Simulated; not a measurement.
# LiBO4Ge, r2SCAN: a self-consistent calculation at fixed positions

Program: an electronic-structure code (development build), plane waves with its own PAW datasets. The cell is disordered. It was generated, and needn't be a real material.

## Input

Lengths are in Å, energies in eV and positions fractional. Keys for the starting density, mixing and convergence are left out.

```yaml
crystal:
  lattice:
    - [4.140107, -0.002595, -0.353983]
    - [-0.118914, 4.736672, 0.524182]
    - [0.39299, 0.177068, 3.826006]
  atoms:
    - { symbol: Li, position: [0.05569, 0.678611, 0.269715] }
    - { symbol: B, position: [0.305602, 0.286381, 0.017987] }
    - { symbol: O, position: [0.559254, 0.660953, 0.992508] }
    - { symbol: O, position: [0.606795, 0.467106, 0.600969] }
    - { symbol: O, position: [0.82724, 0.136137, 0.961309] }
    - { symbol: O, position: [0.071265, 0.174679, 0.534794] }
    - { symbol: Ge, position: [0.564275, 0.984391, 0.487913] }
kpoints:
  mp_grid: { grid: [4, 4, 5], shift: [0.0, 0.5, 0.5] }
magnetization:
  spin_polarized: false
scf:
  occupations: { method: fermi_dirac }
  lower_state_search: "off"
hamiltonian:
  pseudopotentials: { kind: paw }
  xc: r2scan
basis:
  ecutwfc: 500
```

## Result

- Free energy: -6924.9763 eV per cell, -989.2823 eV per atom (its zero depends on the PAW datasets)
- Energy extrapolated to zero smearing: -6924.9319 eV per cell
- Valence electrons: 44
- k-points at the start of the run: 40
- Spin: not polarised

Electrons near each atom are the smooth valence density's integral over a sphere (radii in Å: Li 1.40, B 1.15, O 0.95, Ge 1.40). The spheres may overlap, only waves up to 11 Å⁻¹ are summed, and the values aren't ionic charges.

| Atom | Electrons |
|---|---|
| Li 1 | 2.58 |
| B 2 | 2.05 |
| O 3 | 5.41 |
| O 4 | 5.41 |
| O 5 | 5.45 |
| O 6 | 5.45 |
| Ge 7 | 12.60 |

Long-wave Fourier components of the smooth valence density, as the integral over the cell of the density times exp(-iG·r), in electrons:

| h k l | d, Å | Re | Im |
|---|---|---|---|
| 0 1 0 | 4.708 | 7.98 | -4.09 |
| 1 0 0 | 4.152 | -10.6 | 9.38 |
| 0 0 1 | 3.804 | -8.42 | 2.25 |
| 0 1 1 | 3.209 | -4.18 | 1.40 |
| 1 -1 0 | 3.174 | -0.20 | 9.46 |
| 1 1 0 | 3.057 | -1.16 | -4.53 |
| 1 0 1 | 2.837 | 2.32 | -1.31 |
| 1 0 -1 | 2.774 | 7.37 | 2.22 |
| 0 1 -1 | 2.760 | -10.5 | 4.17 |
| 1 -1 -1 | 2.547 | 5.67 | -1.76 |
| 1 1 1 | 2.531 | 12.8 | 3.76 |
| 0 2 0 | 2.354 | 5.71 | -7.58 |
| 1 -1 1 | 2.340 | 4.27 | 4.86 |
| 1 1 -1 | 2.258 | 5.19 | -3.74 |

This state isn't known to be the ground state.
